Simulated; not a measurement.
# Tb2Mg2, PBE: a self-consistent calculation at fixed positions

Program: an electronic-structure code (development build), plane waves with its own PAW datasets. The cell matches entry 1522842 of the Crystallography Open Database, at 0.963 times its volume per atom.

## Input

Lengths are in Å, energies in eV and positions fractional. Keys for the starting density, mixing and convergence are left out.

```yaml
crystal:
  lattice:
    - [3.73087835, 3.73087835, 0.0]
    - [0.0, 3.73087835, 3.73087835]
    - [3.73087835, 0.0, 3.73087835]
  atoms:
    - { symbol: Tb, position: [0.25, 0.25, 0.25] }
    - { symbol: Tb, position: [0.75, 0.75, 0.75] }
    - { symbol: Mg, position: [0.0, 0.0, 0.0] }
    - { symbol: Mg, position: [0.5, 0.5, 0.5] }
kpoints:
  mp_grid: { grid: [4, 4, 4], shift: [0.0, 0.0, 0.0] }
magnetization:
  spin_polarized: true
scf:
  occupations: { method: gaussian, width: 0.1068 }
hamiltonian:
  pseudopotentials: { kind: paw }
  xc: pbe
basis:
  ecutwfc: 420
```

## Result

- Free energy: -23735.2904 eV per cell, -5933.8226 eV per atom (its zero depends on the PAW datasets)
- Energy extrapolated to zero smearing: -23735.2647 eV per cell
- Valence electrons: 58
- k-points at the start of the run: 36 (the crystal's symmetry wasn't imposed)
- Spin: collinear
- Total spin moment of the cell: about 12.7 μB

Electrons near each atom are the smooth valence density's integral over a sphere (radii in Å: Tb 1.40, Mg 1.40). The spheres may overlap, only waves up to 11 Å⁻¹ are summed, and the values aren't ionic charges. The spin moments are the program's own, from other spheres that don't overlap.

| Atom | Electrons | Spin moment, μB |
|---|---|---|
| Tb 1 | 16.77 | 6.00 |
| Tb 2 | 16.77 | 6.00 |
| Mg 3 | 9.03 | 0.05 |
| Mg 4 | 9.03 | 0.05 |

Long-wave Fourier components of the smooth valence density, as its integral over the cell times exp(-iG·r), in electrons:

| h k l | d, Å | Re | Im |
|---|---|---|---|
| 0 1 1 | 3.731 | -11.0 | 0.00 |
| 1 0 1 | 3.731 | -11.0 | 0.00 |
| 1 1 0 | 3.731 | -11.0 | 0.00 |
| 0 1 -1 | 2.638 | 34.0 | 0.00 |
| 1 0 -1 | 2.638 | 34.0 | 0.00 |
| 1 1 2 | 2.638 | 34.0 | 0.00 |
| 1 -1 0 | 2.638 | 34.0 | 0.00 |
| 1 2 1 | 2.638 | 34.0 | 0.00 |
| 2 1 1 | 2.638 | 34.0 | 0.00 |
| 0 0 2 | 2.154 | -5.01 | 0.00 |
| 0 2 0 | 2.154 | -5.01 | 0.00 |
| 2 0 0 | 2.154 | -5.01 | 0.00 |
| 2 2 2 | 2.154 | -5.01 | 0.00 |
| 0 2 2 | 1.865 | 25.0 | 0.00 |

This state isn't known to be the ground state. An open f shell has many self-consistent states, and a run often ends in a higher one.
